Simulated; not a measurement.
# SeBi2O2F, a composed functional: a self-consistent calculation at fixed positions

Program: an electronic-structure code (development build), plane waves with its own PAW datasets. The cell is a crystal's, with a point defect. It was generated, and needn't be a real material.

## Input

Lengths are in Å, energies in eV and positions fractional. Keys for the starting density, mixing and convergence are left out.

```yaml
crystal:
  lattice:
    - [-0.012685, 4.039575, -0.033529]
    - [4.139726, -0.012685, -0.02927]
    - [2.109457, 2.066065, -6.334207]
  atoms:
    - { symbol: Se, position: [0.992129, 0.998303, 0.011522] }
    - { symbol: Bi, position: [0.33317, 0.388223, 0.275277] }
    - { symbol: Bi, position: [0.594853, 0.665537, 0.735723] }
    - { symbol: O, position: [0.48574, 0.980187, 0.007981] }
    - { symbol: O, position: [0.013186, 0.56726, 0.955024] }
    - { symbol: F, position: [0.890741, 0.607684, 0.41067] }
kpoints:
  mp_grid: { grid: [5, 5, 3], shift: [0.5, 0.5, 0.5] }
magnetization:
  spin_polarized: false
scf:
  occupations: { method: fermi_dirac }
  lower_state_search: "off"
hamiltonian:
  pseudopotentials: { kind: paw }
  xc: { exchange: r2scan, correlation: pbe }
basis:
  ecutwfc: 500
```

## Result

- Free energy: -32236.4354 eV per cell, -5372.7392 eV per atom (its zero depends on the PAW datasets)
- Energy extrapolated to zero smearing: -32236.3968 eV per cell
- Valence electrons: 65
- k-points at the start of the run: 38
- Spin: not polarised

Electrons near each atom are the smooth valence density's integral over a sphere (radii in Å: Se 1.40, Bi 1.40, O 0.95, F 0.96). The spheres may overlap, only waves up to 11 Å⁻¹ are summed, and the values aren't ionic charges.

| Atom | Electrons |
|---|---|
| Se 1 | 15.29 |
| Bi 2 | 12.64 |
| Bi 3 | 12.59 |
| O 4 | 5.69 |
| O 5 | 5.68 |
| F 6 | 6.78 |

Long-wave Fourier components of the smooth valence density, as its integral over the cell times exp(-iG·r), in electrons:

| h k l | d, Å | Re | Im |
|---|---|---|---|
| 0 0 1 | 6.302 | 16.6 | -3.13 |
| 0 1 1 | 3.950 | 5.28 | 2.30 |
| 0 1 0 | 3.916 | -4.31 | 8.62 |
| 1 0 1 | 3.865 | -1.92 | -7.60 |
| 1 0 0 | 3.828 | 4.03 | 0.63 |
| 0 0 2 | 3.151 | 5.72 | 6.52 |
| 0 1 2 | 2.970 | 17.9 | -7.34 |
| 1 0 2 | 2.936 | 21.3 | 8.34 |
| 0 1 -1 | 2.928 | 25.7 | -2.38 |
| 1 -1 0 | 2.900 | 15.1 | -0.36 |
| 1 0 -1 | 2.888 | 16.6 | 1.58 |
| 1 1 1 | 2.882 | 21.6 | 3.29 |
| 1 1 2 | 2.643 | -2.10 | -6.08 |
| 1 -1 1 | 2.636 | -1.32 | 1.61 |

This state isn't known to be the ground state.
